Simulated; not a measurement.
# Au2Pb4, PBE: a self-consistent calculation at fixed positions

Program: an electronic-structure code (development build), plane waves with its own PAW datasets. The cell is strained, with displaced atoms. It was generated, and needn't be a real material.

## Input

Lengths are in Å, energies in eV and positions fractional. Keys for the starting density, mixing and convergence are left out.

```yaml
crystal:
  lattice:
    - [0.077618, 0.123091, 5.645672]
    - [3.548675, -3.471768, 2.793388]
    - [3.496235, 3.496945, -2.692859]
  atoms:
    - { symbol: Au, position: [0.239266, 0.001151, 0.990697] }
    - { symbol: Au, position: [0.778167, 0.978273, 0.981804] }
    - { symbol: Pb, position: [0.683495, 0.469681, 0.86061] }
    - { symbol: Pb, position: [0.144366, 0.135456, 0.504633] }
    - { symbol: Pb, position: [0.30624, 0.519428, 0.149102] }
    - { symbol: Pb, position: [0.858753, 0.842115, 0.512786] }
kpoints:
  mp_grid: { grid: [4, 4, 4], shift: [0.5, 0.0, 0.0] }
magnetization:
  spin_polarized: false
scf:
  occupations: { method: fermi_dirac }
  lower_state_search: "off"
hamiltonian:
  pseudopotentials: { kind: paw }
  xc: pbe
basis:
  ecutwfc: 420
```

## Result

- Free energy: -73922.8075 eV per cell, -12320.4679 eV per atom (its zero depends on the PAW datasets)
- Energy extrapolated to zero smearing: -73922.7751 eV per cell
- Valence electrons: 94
- k-points at the start of the run: 32
- Spin: not polarised

Electrons near each atom are the smooth valence density's integral over a sphere (radii in Å: Au 1.40, Pb 1.40). The spheres may overlap, only waves up to 11 Å⁻¹ are summed, and the values aren't ionic charges.

| Atom | Electrons |
|---|---|
| Au 1 | 18.03 |
| Au 2 | 18.04 |
| Pb 3 | 12.10 |
| Pb 4 | 12.11 |
| Pb 5 | 12.09 |
| Pb 6 | 12.12 |

Long-wave Fourier components of the smooth valence density, as its integral over the cell times exp(-iG·r), in electrons:

| h k l | d, Å | Re | Im |
|---|---|---|---|
| 0 0 1 | 5.011 | 23.1 | 3.50 |
| 0 1 0 | 4.980 | 23.0 | 2.22 |
| 1 0 0 | 4.511 | 8.75 | -0.58 |
| 1 1 0 | 4.463 | 6.99 | 0.41 |
| 1 0 -1 | 4.344 | 2.27 | -0.55 |
| 1 1 -1 | 4.321 | 0.59 | -0.25 |
| 0 1 -1 | 3.543 | 3.85 | -2.68 |
| 0 1 1 | 3.521 | 6.85 | 3.77 |
| 1 0 1 | 2.829 | -20.4 | 0.62 |
| 2 1 -1 | 2.820 | 5.10 | 5.99 |
| 1 1 1 | 2.812 | 17.4 | 0.57 |
| 1 -1 0 | 2.787 | 21.1 | -1.63 |
| 1 2 0 | 2.753 | -21.5 | -2.54 |
| 1 -1 -1 | 2.741 | -17.4 | -0.86 |

This state isn't known to be the ground state.
